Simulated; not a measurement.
# O2Pa2Br6, PBE: a self-consistent calculation at fixed positions

Program: an electronic-structure code (development build), plane waves with its own PAW datasets. The cell is disordered. It was generated, and needn't be a real material.

## Input

Lengths are in Å, energies in eV and positions fractional. Keys for the starting density, mixing and convergence are left out.

```yaml
crystal:
  lattice:
    - [6.497291, 0.572509, -0.473143]
    - [0.169353, 7.542716, 0.22812]
    - [0.711895, 0.628984, 6.334321]
  atoms:
    - { symbol: O, position: [0.961456, 0.48855, 0.515674] }
    - { symbol: O, position: [0.632178, 0.092892, 0.007442] }
    - { symbol: Pa, position: [0.574605, 0.671625, 0.253441] }
    - { symbol: Pa, position: [0.087371, 0.724213, 0.856757] }
    - { symbol: Br, position: [0.564853, 0.462498, 0.78582] }
    - { symbol: Br, position: [0.863042, 0.165932, 0.653131] }
    - { symbol: Br, position: [0.274483, 0.177544, 0.834019] }
    - { symbol: Br, position: [0.576005, 0.878784, 0.719336] }
    - { symbol: Br, position: [0.901582, 0.308723, 0.078328] }
    - { symbol: Br, position: [0.039069, 0.949409, 0.315251] }
kpoints:
  mp_grid: { grid: [3, 3, 3], shift: [0.0, 0.0, 0.5] }
magnetization:
  spin_polarized: false
scf:
  occupations: { method: fermi_dirac }
  lower_state_search: "off"
hamiltonian:
  pseudopotentials: { kind: paw }
  xc: pbe
basis:
  ecutwfc: 420
```

## Result

- Free energy: -45119.9775 eV per cell, -4511.9978 eV per atom (its zero depends on the PAW datasets)
- Energy extrapolated to zero smearing: -45119.5326 eV per cell
- Valence electrons: 80
- k-points at the start of the run: 14
- Spin: not polarised

Electrons near each atom are the smooth valence density's integral over a sphere (radii in Å: O 0.95, Pa 1.40, Br 1.40). The spheres may overlap, only waves up to 11 Å⁻¹ are summed, and the values aren't ionic charges.

| Atom | Electrons |
|---|---|
| O 1 | 5.27 |
| O 2 | 5.26 |
| Pa 3 | 9.44 |
| Pa 4 | 9.43 |
| Br 5 | 5.96 |
| Br 6 | 5.86 |
| Br 7 | 5.88 |
| Br 8 | 5.96 |
| Br 9 | 5.92 |
| Br 10 | 5.93 |

Long-wave Fourier components of the smooth valence density, as its integral over the cell times exp(-iG·r), in electrons:

| h k l | d, Å | Re | Im |
|---|---|---|---|
| 0 1 0 | 7.444 | 0.17 | 4.22 |
| 1 0 0 | 6.498 | 4.23 | 10.5 |
| 0 0 1 | 6.347 | 8.42 | 11.0 |
| 1 1 0 | 5.164 | 3.83 | -6.45 |
| 0 1 1 | 5.162 | 8.82 | -1.77 |
| 1 -1 0 | 4.664 | -4.49 | 2.34 |
| 1 0 1 | 4.619 | -1.16 | -1.40 |
| 0 1 -1 | 4.554 | -1.08 | -4.17 |
| 1 0 -1 | 4.465 | -9.45 | -1.50 |
| 1 1 1 | 4.251 | -7.77 | 3.92 |
| 1 -1 -1 | 3.861 | -7.92 | 3.84 |
| 1 1 -1 | 3.798 | 11.4 | 9.29 |
| 0 2 0 | 3.722 | -3.05 | -7.15 |
| 1 -1 1 | 3.664 | 0.55 | -8.93 |

This state isn't known to be the ground state.
